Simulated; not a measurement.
# MnO2H2, a composed functional: a self-consistent calculation at fixed positions

Program: an electronic-structure code (development build), plane waves with its own PAW datasets. The cell is strained, with displaced atoms. It was generated, and needn't be a real material.

## Input

Lengths are in Å, energies in eV and positions fractional. Keys for the starting density, mixing and convergence are left out.

```yaml
crystal:
  lattice:
    - [1.613876, 2.75301, -0.006023]
    - [-1.583025, 2.735198, -0.022567]
    - [0.022806, -0.022754, 4.368407]
  atoms:
    - { symbol: Mn, position: [0.999542, 0.01544, 0.013663], spin: 4.5 }
    - { symbol: O, position: [0.363812, 0.317615, 0.230939], spin: 0.0 }
    - { symbol: O, position: [0.665989, 0.65365, 0.765105], spin: 0.0 }
    - { symbol: H, position: [0.297856, 0.337605, 0.434172], spin: 0.0 }
    - { symbol: H, position: [0.682965, 0.671535, 0.535649], spin: 0.0 }
kpoints:
  mp_grid: { grid: [6, 7, 4], shift: [0, 0, 0] }
magnetization:
  spin_polarized: true
scf:
  occupations: { method: fermi_dirac }
hamiltonian:
  pseudopotentials: { kind: paw }
  xc: { exchange: pbesol, correlation: pbesol, exx: { coeff: 0.201 } }
basis:
  ecutwfc: 420
```

## Result

- Free energy: -5032.3598 eV per cell, -1006.4720 eV per atom (its zero depends on the PAW datasets)
- Energy extrapolated to zero smearing: -5032.3598 eV per cell
- Valence electrons: 29
- k-points at the start of the run: 86
- Spin: collinear
- Total spin moment of the cell: about 5.0 μB

Electrons near each atom are the smooth valence density's integral over a sphere (radii in Å: Mn 1.40, O 0.95, H 0.66). The spheres may overlap, only waves up to 11 Å⁻¹ are summed, and the values aren't ionic charges. The spin moments are the program's own, from other spheres that don't overlap.

| Atom | Electrons | Spin moment, μB |
|---|---|---|
| Mn 1 | 14.55 | 4.05 |
| O 2 | 6.01 | 0.04 |
| O 3 | 5.87 | 0.05 |
| H 4 | 1.23 | 0.00 |
| H 5 | 0.96 | 0.01 |

Long-wave Fourier components of the smooth valence density, as its integral over the cell times exp(-iG·r), in electrons:

| h k l | d, Å | Re | Im |
|---|---|---|---|
| 0 0 1 | 4.368 | 12.1 | -1.13 |
| 1 0 0 | 2.776 | 4.58 | 0.45 |
| 0 1 0 | 2.749 | 5.14 | -1.34 |
| 1 1 0 | 2.744 | 5.61 | -0.90 |
| 1 0 1 | 2.347 | 2.37 | -0.20 |
| 0 1 -1 | 2.341 | 15.4 | 0.30 |
| 1 0 -1 | 2.339 | 14.8 | 0.15 |
| 1 1 -1 | 2.335 | 2.02 | 0.00 |
| 1 1 1 | 2.313 | 15.5 | -1.41 |
| 0 1 1 | 2.312 | 2.03 | -2.24 |
| 0 0 2 | 2.184 | 1.92 | -1.49 |
| 0 1 -2 | 1.722 | 9.16 | 0.84 |
| 1 0 2 | 1.720 | 8.47 | -1.17 |
| 1 1 -2 | 1.718 | 7.51 | 0.46 |

This state isn't known to be the ground state.
